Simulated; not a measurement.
# O8B4NiH, PBE: a self-consistent calculation at fixed positions

Program: an electronic-structure code (development build), plane waves with its own PAW datasets. The cell is a crystal's, with a point defect. It was generated, and needn't be a real material.

## Input

Lengths are in Å, energies in eV and positions fractional. Keys for the starting density, mixing and convergence are left out.

```yaml
crystal:
  lattice:
    - [4.556699, 2.726038, 0.004509]
    - [4.54654, -2.709031, 0.000147]
    - [1.366947, -0.000763, -4.133175]
  atoms:
    - { symbol: O, position: [0.444563, 0.817635, 0.042951] }
    - { symbol: O, position: [0.229335, 0.534294, 0.485192] }
    - { symbol: O, position: [0.473806, 0.218249, 0.975111] }
    - { symbol: O, position: [0.793257, 0.487833, 0.535777] }
    - { symbol: B, position: [0.930704, 0.725396, 0.352764] }
    - { symbol: B, position: [0.291132, 0.060634, 0.115594] }
    - { symbol: B, position: [0.068178, 0.282609, 0.678533] }
    - { symbol: B, position: [0.697566, 0.908216, 0.892216] }
    - { symbol: Ni, position: [0.296375, 0.685677, 0.778757], spin: 2.0 }
    - { symbol: H, position: [0.622308, 0.365167, 0.225058] }
    - { symbol: O, position: [0.972145, 0.77345, 0.006049] }
    - { symbol: O, position: [0.274151, 0.027632, 0.45403] }
    - { symbol: O, position: [0.053197, 0.240104, 0.974676] }
    - { symbol: O, position: [0.771072, 0.95661, 0.564858] }
kpoints:
  mp_grid: { grid: [4, 4, 4], shift: [0.0, 0.0, 0.0] }
magnetization:
  spin_polarized: true
scf:
  occupations: { method: fermi_dirac }
hamiltonian:
  pseudopotentials: { kind: paw }
  xc: pbe
total_charge: 2
basis:
  ecutwfc: 420
```

## Result

- Free energy: -11030.5184 eV per cell, -787.8942 eV per atom (its zero depends on the PAW datasets)
- Energy extrapolated to zero smearing: -11030.4322 eV per cell
- Valence electrons: 77
- k-points at the start of the run: 36
- Spin: collinear
- Total spin moment of the cell: about -0.8 μB

Electrons near each atom are the smooth valence density's integral over a sphere (radii in Å: O 0.95, B 1.15, Ni 1.38, H 0.66). The spheres may overlap, only waves up to 11 Å⁻¹ are summed, and the values aren't ionic charges. The spin moments are the program's own, from other spheres that don't overlap.

| Atom | Electrons | Spin moment, μB |
|---|---|---|
| O 1 | 6.05 | -0.02 |
| O 2 | 5.61 | -0.11 |
| O 3 | 5.72 | -0.12 |
| O 4 | 5.61 | -0.21 |
| B 5 | 4.21 | 0.01 |
| B 6 | 6.75 | 0.00 |
| B 7 | 4.83 | 0.00 |
| B 8 | 4.97 | 0.00 |
| Ni 9 | 18.49 | 0.27 |
| H 10 | 0.24 | 0.02 |
| O 11 | 6.06 | 0.00 |
| O 12 | 5.75 | -0.10 |
| O 13 | 6.15 | -0.03 |
| O 14 | 5.85 | -0.20 |

Long-wave Fourier components of the smooth valence density, as its integral over the cell times exp(-iG·r), in electrons:

| h k l | d, Å | Re | Im |
|---|---|---|---|
| 1 0 0 | 4.610 | -0.55 | -18.0 |
| 0 1 0 | 4.593 | 0.42 | 14.8 |
| 1 1 0 | 4.322 | 4.43 | 1.51 |
| 0 0 1 | 4.134 | 4.19 | 15.6 |
| 1 1 1 | 3.605 | -2.67 | 12.4 |
| 1 0 1 | 3.368 | 4.02 | -7.00 |
| 0 1 1 | 3.366 | -3.97 | -5.07 |
| 1 0 -1 | 2.852 | -11.2 | -3.04 |
| 0 1 -1 | 2.844 | 13.4 | 6.06 |
| 1 -1 0 | 2.717 | -10.2 | 6.20 |
| 1 1 -1 | 2.607 | 4.33 | -11.5 |
| 2 1 0 | 2.550 | -6.94 | -10.7 |
| 1 2 0 | 2.542 | -14.1 | 11.9 |
| 2 1 1 | 2.502 | 13.9 | -3.13 |

This state isn't known to be the ground state.
